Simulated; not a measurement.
# Au2YbSi2, a composed functional: a self-consistent calculation at fixed positions

Program: an electronic-structure code (development build), plane waves with its own PAW datasets. The cell is a known structure type with other elements put in, at an estimated volume. It was generated, and needn't be a real material.

## Input

Lengths are in Å, energies in eV and positions fractional. Keys for the starting density, mixing and convergence are left out.

```yaml
crystal:
  lattice:
    - [0.0, 4.182718, 0.0]
    - [4.182718, 0.0, 0.0]
    - [2.091359, 2.091359, -5.011574]
  atoms:
    - { symbol: Au, position: [0.75, 0.25, 0.5] }
    - { symbol: Au, position: [0.25, 0.75, 0.5] }
    - { symbol: Yb, position: [0.0, 0.0, 0.0], spin: 1.0 }
    - { symbol: Si, position: [0.39, 0.39, 0.22] }
    - { symbol: Si, position: [0.61, 0.61, 0.78] }
kpoints:
  mp_grid: { grid: [5, 5, 4], shift: [0, 0, 0] }
magnetization:
  spin_polarized: true
scf:
  occupations: { method: gaussian, width: 0.0269 }
hamiltonian:
  pseudopotentials: { kind: paw }
  xc:
    exchange: pbe
    correlation: pbe
    exx: [{ coeff: 0.375, omega: 0.47 }, { coeff: 0.108 }]
basis:
  ecutwfc: 420
```

## Result

- Free energy: -41372.6523 eV per cell, -8274.5305 eV per atom (its zero depends on the PAW datasets)
- Energy extrapolated to zero smearing: -41372.6523 eV per cell
- Valence electrons: 70
- k-points at the start of the run: 33
- Spin: collinear
- Total spin moment of the cell: about 1.0 μB

Electrons near each atom are the smooth valence density's integral over a sphere (radii in Å: Au 1.40, Yb 1.40, Si 1.40). The spheres may overlap, only waves up to 11 Å⁻¹ are summed, and the values aren't ionic charges. The spin moments are the program's own, from other spheres that don't overlap.

| Atom | Electrons | Spin moment, μB |
|---|---|---|
| Au 1 | 18.17 | 0.00 |
| Au 2 | 18.17 | 0.00 |
| Yb 3 | 21.75 | 1.01 |
| Si 4 | 3.78 | -0.01 |
| Si 5 | 3.78 | -0.01 |

Long-wave Fourier components of the smooth valence density, as its integral over the cell times exp(-iG·r), in electrons:

| h k l | d, Å | Re | Im |
|---|---|---|---|
| 0 0 1 | 5.012 | -10.3 | 0.00 |
| 0 1 0 | 3.860 | 15.5 | 0.00 |
| 0 1 1 | 3.860 | 15.5 | 0.00 |
| 1 0 0 | 3.860 | 15.5 | 0.00 |
| 1 0 1 | 3.860 | 15.5 | 0.00 |
| 1 1 1 | 2.958 | -5.14 | 0.00 |
| 1 -1 0 | 2.958 | -5.14 | 0.00 |
| 0 1 2 | 2.611 | 15.3 | 0.00 |
| 0 1 -1 | 2.611 | 15.3 | 0.00 |
| 1 0 2 | 2.611 | 15.3 | 0.00 |
| 1 0 -1 | 2.611 | 15.3 | 0.00 |
| 1 1 0 | 2.547 | 34.6 | 0.00 |
| 1 1 2 | 2.547 | 34.6 | 0.00 |
| 1 -1 1 | 2.547 | 34.6 | 0.00 |

A later search on this cell and these settings reached a state 1.1 meV per atom lower, so the state above isn't the ground state.
